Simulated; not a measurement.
# TlC4O10, a composed functional: a self-consistent calculation at fixed positions

Program: an electronic-structure code (development build), plane waves with its own PAW datasets. The cell is a known structure type with other elements put in, at an estimated volume. It was generated, and needn't be a real material.

## Input

Lengths are in Å, energies in eV and positions fractional. Keys for the starting density, mixing and convergence are left out.

```yaml
crystal:
  lattice:
    - [0.0, 3.481354, 0.0]
    - [5.479708, -1.740677, 0.0]
    - [1.718917, 0.0, -8.926209]
  atoms:
    - { symbol: Tl, position: [0.5, 0.0, 0.5] }
    - { symbol: C, position: [0.2079, 0.4158, 0.1553] }
    - { symbol: C, position: [0.7921, 0.5842, 0.8447] }
    - { symbol: C, position: [0.0888, 0.1776, 0.8467] }
    - { symbol: C, position: [0.9112, 0.8224, 0.1533] }
    - { symbol: O, position: [0.3745, 0.749, 0.1274] }
    - { symbol: O, position: [0.6255, 0.251, 0.8726] }
    - { symbol: O, position: [0.0989, 0.1978, 0.6779] }
    - { symbol: O, position: [0.9011, 0.8022, 0.3221] }
    - { symbol: O, position: [0.0603, 0.1206, 0.0937] }
    - { symbol: O, position: [0.9397, 0.8794, 0.9063] }
    - { symbol: O, position: [0.2662, 0.5324, 0.8872] }
    - { symbol: O, position: [0.7338, 0.4676, 0.1128] }
    - { symbol: O, position: [0.1738, 0.3476, 0.3168] }
    - { symbol: O, position: [0.8262, 0.6524, 0.6832] }
kpoints:
  mp_grid: { grid: [5, 4, 2], shift: [0.0, 0.5, 0.0] }
magnetization:
  spin_polarized: false
scf:
  occupations: { method: cold, width: 0.1589 }
  lower_state_search: "off"
hamiltonian:
  pseudopotentials: { kind: paw }
  xc: { exchange: slater, correlation: lyp }
basis:
  ecutwfc: 420
```

## Result

- Free energy: -17433.4993 eV per cell, -1162.2333 eV per atom (its zero depends on the PAW datasets)
- Energy extrapolated to zero smearing: -17433.5118 eV per cell
- Valence electrons: 89
- k-points at the start of the run: 20
- Spin: not polarised

Electrons near each atom are the smooth valence density's integral over a sphere (radii in Å: Tl 1.40, C 1.06, O 0.95). The spheres may overlap, only waves up to 11 Å⁻¹ are summed, and the values aren't ionic charges.

| Atom | Electrons |
|---|---|
| Tl 1 | 10.96 |
| C 2 | 3.68 |
| C 3 | 3.68 |
| C 4 | 3.59 |
| C 5 | 3.59 |
| O 6 | 5.40 |
| O 7 | 5.40 |
| O 8 | 5.46 |
| O 9 | 5.46 |
| O 10 | 5.45 |
| O 11 | 5.45 |
| O 12 | 5.39 |
| O 13 | 5.39 |
| O 14 | 5.53 |
| O 15 | 5.53 |

Long-wave Fourier components of the smooth valence density, as its integral over the cell times exp(-iG·r), in electrons:

| h k l | d, Å | Re | Im |
|---|---|---|---|
| 0 0 1 | 8.926 | 13.0 | 0.00 |
| 0 1 0 | 5.381 | 2.00 | 0.00 |
| 0 1 1 | 5.050 | -6.54 | 0.00 |
| 0 0 2 | 4.463 | -2.79 | 0.00 |
| 0 1 -1 | 4.266 | -15.5 | 0.00 |
| 0 1 2 | 3.807 | 14.3 | 0.00 |
| 1 0 0 | 3.312 | 10.1 | 0.00 |
| 1 -1 0 | 3.312 | 10.1 | 0.00 |
| 1 0 1 | 3.166 | 2.07 | 0.00 |
| 1 -1 -1 | 3.166 | 2.07 | 0.00 |
| 0 1 -2 | 3.155 | 9.05 | 0.00 |
| 1 0 -1 | 3.048 | 10.9 | 0.00 |
| 1 -1 1 | 3.048 | 10.9 | 0.00 |
| 0 0 3 | 2.975 | -9.58 | 0.00 |

This state isn't known to be the ground state.
